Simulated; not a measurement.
# Ca8N4H4, r2SCAN: a self-consistent calculation at fixed positions

Program: an electronic-structure code (development build), plane waves with its own PAW datasets. The cell is strained, with displaced atoms. It was generated, and needn't be a real material.

## Input

Lengths are in Å, energies in eV and positions fractional. Keys for the starting density, mixing and convergence are left out.

```yaml
crystal:
  lattice:
    - [-0.065818, 4.970691, 5.027223]
    - [4.995475, -0.061394, 5.022798]
    - [5.025603, 4.996395, -0.091522]
  atoms:
    - { symbol: Ca, position: [0.215497, 0.254599, 0.235066] }
    - { symbol: Ca, position: [0.211119, 0.822927, 0.762724] }
    - { symbol: Ca, position: [0.267142, 0.266627, 0.719922] }
    - { symbol: Ca, position: [0.734763, 0.175665, 0.791406] }
    - { symbol: Ca, position: [0.843385, 0.244337, 0.178928] }
    - { symbol: Ca, position: [0.774904, 0.737907, 0.779387] }
    - { symbol: Ca, position: [0.2161, 0.82293, 0.236647] }
    - { symbol: Ca, position: [0.783474, 0.705166, 0.255478] }
    - { symbol: "N", position: [0.007945, 0.006655, 0.981533] }
    - { symbol: "N", position: [0.501471, 0.968185, 0.010377] }
    - { symbol: "N", position: [0.031523, 0.034904, 0.44439] }
    - { symbol: "N", position: [0.979386, 0.502234, 0.076328] }
    - { symbol: H, position: [0.483479, 0.513328, 0.491339] }
    - { symbol: H, position: [0.046753, 0.504227, 0.416672] }
    - { symbol: H, position: [0.519749, 0.501159, 0.989533] }
    - { symbol: H, position: [0.516905, 0.01153, 0.472953] }
kpoints:
  mp_grid: { grid: [3, 3, 3], shift: [0.0, 0.5, 0.0] }
magnetization:
  spin_polarized: false
scf:
  occupations: { method: methfessel_paxton, width: 0.0212 }
  lower_state_search: "off"
hamiltonian:
  pseudopotentials: { kind: paw }
  xc: r2scan
total_charge: 1
basis:
  ecutwfc: 500
```

## Result

- Free energy: -16192.7251 eV per cell, -1012.0453 eV per atom (its zero depends on the PAW datasets)
- Energy extrapolated to zero smearing: -16192.7247 eV per cell
- Valence electrons: 103
- k-points at the start of the run: 14
- Spin: not polarised

Electrons near each atom are the smooth valence density's integral over a sphere (radii in Å: Ca 1.40, N 1.02, H 0.66). The spheres may overlap, only waves up to 11 Å⁻¹ are summed, and the values aren't ionic charges.

| Atom | Electrons |
|---|---|
| Ca 1 | 9.04 |
| Ca 2 | 8.72 |
| Ca 3 | 8.39 |
| Ca 4 | 8.62 |
| Ca 5 | 8.87 |
| Ca 6 | 8.49 |
| Ca 7 | 8.83 |
| Ca 8 | 8.90 |
| N 9 | 4.86 |
| N 10 | 4.74 |
| N 11 | 4.84 |
| N 12 | 4.96 |
| H 13 | 0.62 |
| H 14 | 0.66 |
| H 15 | 0.61 |
| H 16 | 0.61 |

Long-wave Fourier components of the smooth valence density, as its integral over the cell times exp(-iG·r), in electrons:

| h k l | d, Å | Re | Im |
|---|---|---|---|
| 0 0 1 | 5.879 | 15.1 | -4.29 |
| 1 0 0 | 5.839 | 18.9 | -1.74 |
| 0 1 0 | 5.833 | 14.8 | -1.28 |
| 1 1 1 | 5.739 | -14.5 | 1.12 |
| 1 1 0 | 5.069 | -2.59 | -6.66 |
| 0 1 1 | 5.043 | 1.42 | 4.97 |
| 1 0 1 | 5.014 | 0.62 | -3.48 |
| 1 0 -1 | 3.610 | 3.53 | 14.9 |
| 0 1 -1 | 3.596 | 2.60 | -4.82 |
| 1 -1 0 | 3.568 | 3.52 | -4.33 |
| 1 1 2 | 3.542 | 1.05 | 4.91 |
| 1 2 1 | 3.542 | -0.99 | 2.80 |
| 2 1 1 | 3.534 | -1.82 | -2.07 |
| 1 1 -1 | 3.081 | 8.59 | -3.92 |

This state isn't known to be the ground state.
